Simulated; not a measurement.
# F3KMn, PBE: a self-consistent calculation at fixed positions

Program: an electronic-structure code (development build), plane waves with its own PAW datasets. The cell is strained, with displaced atoms. It was generated, and needn't be a real material.

## Input

Lengths are in Å, energies in eV and positions fractional. Keys for the starting density, mixing and convergence are left out.

```yaml
crystal:
  lattice:
    - [4.155262, 0.005399, 0.016901]
    - [0.005399, 4.140036, -0.009843]
    - [0.016901, -0.009843, 4.126758]
  atoms:
    - { symbol: F, position: [0.514737, 0.00569, 0.014447] }
    - { symbol: F, position: [0.030506, 0.485048, 0.021186] }
    - { symbol: F, position: [0.97499, 0.032831, 0.4793] }
    - { symbol: K, position: [0.504852, 0.53325, 0.522137] }
    - { symbol: Mn, position: [0.047602, 0.951821, 0.020915] }
kpoints:
  mp_grid: { grid: [4, 4, 4], shift: [0.0, 0.0, 0.0] }
magnetization:
  spin_polarized: false
scf:
  occupations: { method: fermi_dirac }
  lower_state_search: "off"
hamiltonian:
  pseudopotentials: { kind: paw }
  xc: pbe
basis:
  ecutwfc: 420
```

## Result

- Free energy: -7863.0908 eV per cell, -1572.6182 eV per atom (its zero depends on the PAW datasets)
- Energy extrapolated to zero smearing: -7862.9772 eV per cell
- Valence electrons: 45
- k-points at the start of the run: 36
- Spin: not polarised

Electrons near each atom are the smooth valence density's integral over a sphere (radii in Å: F 0.96, K 1.40, Mn 1.40). The spheres may overlap, only waves up to 11 Å⁻¹ are summed, and the values aren't ionic charges.

| Atom | Electrons |
|---|---|
| F 1 | 6.70 |
| F 2 | 6.71 |
| F 3 | 6.70 |
| K 4 | 7.83 |
| Mn 5 | 14.63 |

Long-wave Fourier components of the smooth valence density, as its integral over the cell times exp(-iG·r), in electrons:

| h k l | d, Å | Re | Im |
|---|---|---|---|
| 1 0 0 | 4.155 | 11.2 | -2.99 |
| 0 1 0 | 4.140 | 11.4 | 2.83 |
| 0 0 1 | 4.127 | 11.8 | -2.90 |
| 1 0 1 | 2.940 | 8.75 | -7.43 |
| 1 1 0 | 2.937 | 9.68 | -0.17 |
| 0 1 -1 | 2.930 | 9.17 | 4.86 |
| 1 -1 0 | 2.929 | 7.70 | -1.16 |
| 1 0 -1 | 2.916 | 9.52 | -1.64 |
| 0 1 1 | 2.916 | 9.23 | 0.02 |
| 1 -1 1 | 2.399 | -10.5 | -5.80 |
| 1 1 1 | 2.395 | -8.71 | 2.03 |
| 1 1 -1 | 2.390 | -9.13 | 2.47 |
| 1 -1 -1 | 2.378 | -9.69 | -5.83 |
| 2 0 0 | 2.078 | 21.5 | -5.65 |

This state isn't known to be the ground state.
